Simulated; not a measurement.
# Cl2Gd2C, RPBE: a self-consistent calculation at fixed positions

Program: an electronic-structure code (development build), plane waves with its own PAW datasets. The cell is a slab in vacuum. It was generated, and needn't be a real material.

## Input

Lengths are in Å, energies in eV and positions fractional. Keys for the starting density, mixing and convergence are left out.

```yaml
crystal:
  lattice:
    - [3.804156, 0.0, 0.0]
    - [0.319898, 9.466712, 0.0]
    - [0.0, 0.0, 15.913859]
  atoms:
    - { symbol: Cl, position: [0.446802, 0.841371, 0.03208], spin: 0.0 }
    - { symbol: Cl, position: [0.89438, 0.160025, 0.089508], spin: 0.0 }
    - { symbol: Gd, position: [0.396846, 0.376774, 0.036704], spin: 7.0 }
    - { symbol: Gd, position: [0.865848, 0.64684, 0.108407], spin: 7.0 }
    - { symbol: C, position: [0.361246, 0.466324, 0.164538], spin: 0.0 }
kpoints:
  mp_grid: { grid: [5, 2, 1], shift: [0.5, 0.5, 0.0] }
magnetization:
  spin_polarized: true
scf:
  occupations: { method: fermi_dirac }
hamiltonian:
  pseudopotentials: { kind: paw }
  xc: rpbe
basis:
  ecutwfc: 420
```

## Result

- Free energy: -21106.4806 eV per cell, -4221.2961 eV per atom (its zero depends on the PAW datasets)
- Energy extrapolated to zero smearing: -21106.4215 eV per cell
- Valence electrons: 54
- k-points at the start of the run: 5
- Spin: collinear
- Total spin moment of the cell: about 14.0 μB

Electrons near each atom are the smooth valence density's integral over a sphere (radii in Å: Cl 1.28, Gd 1.40, C 1.06). The spheres may overlap, only waves up to 11 Å⁻¹ are summed, and the values aren't ionic charges. The spin moments are the program's own, from other spheres that don't overlap.

| Atom | Electrons | Spin moment, μB |
|---|---|---|
| Cl 1 | 6.19 | -0.01 |
| Cl 2 | 6.17 | 0.01 |
| Gd 3 | 15.80 | 6.74 |
| Gd 4 | 15.63 | 6.92 |
| C 5 | 3.37 | -0.63 |

Long-wave Fourier components of the smooth valence density, as its integral over the cell times exp(-iG·r), in electrons:

| h k l | d, Å | Re | Im |
|---|---|---|---|
| 0 0 1 | 15.914 | 45.2 | -23.5 |
| 0 1 0 | 9.467 | -18.6 | 0.66 |
| 0 1 1 | 8.136 | -11.6 | 8.94 |
| 0 1 -1 | 8.136 | -17.2 | -10.3 |
| 0 0 2 | 7.957 | 24.7 | -34.8 |
| 0 1 2 | 6.091 | -1.80 | 8.92 |
| 0 1 -2 | 6.091 | -9.09 | -16.9 |
| 0 0 3 | 5.305 | 5.16 | -31.5 |
| 0 2 0 | 4.733 | -4.64 | 1.88 |
| 0 1 3 | 4.628 | 3.23 | 2.15 |
| 0 1 -3 | 4.628 | -0.12 | -16.8 |
| 0 2 1 | 4.537 | -10.4 | 5.52 |
| 0 2 -1 | 4.537 | 0.64 | 3.25 |
| 0 2 2 | 4.068 | -12.0 | 13.8 |

This state isn't known to be the ground state.
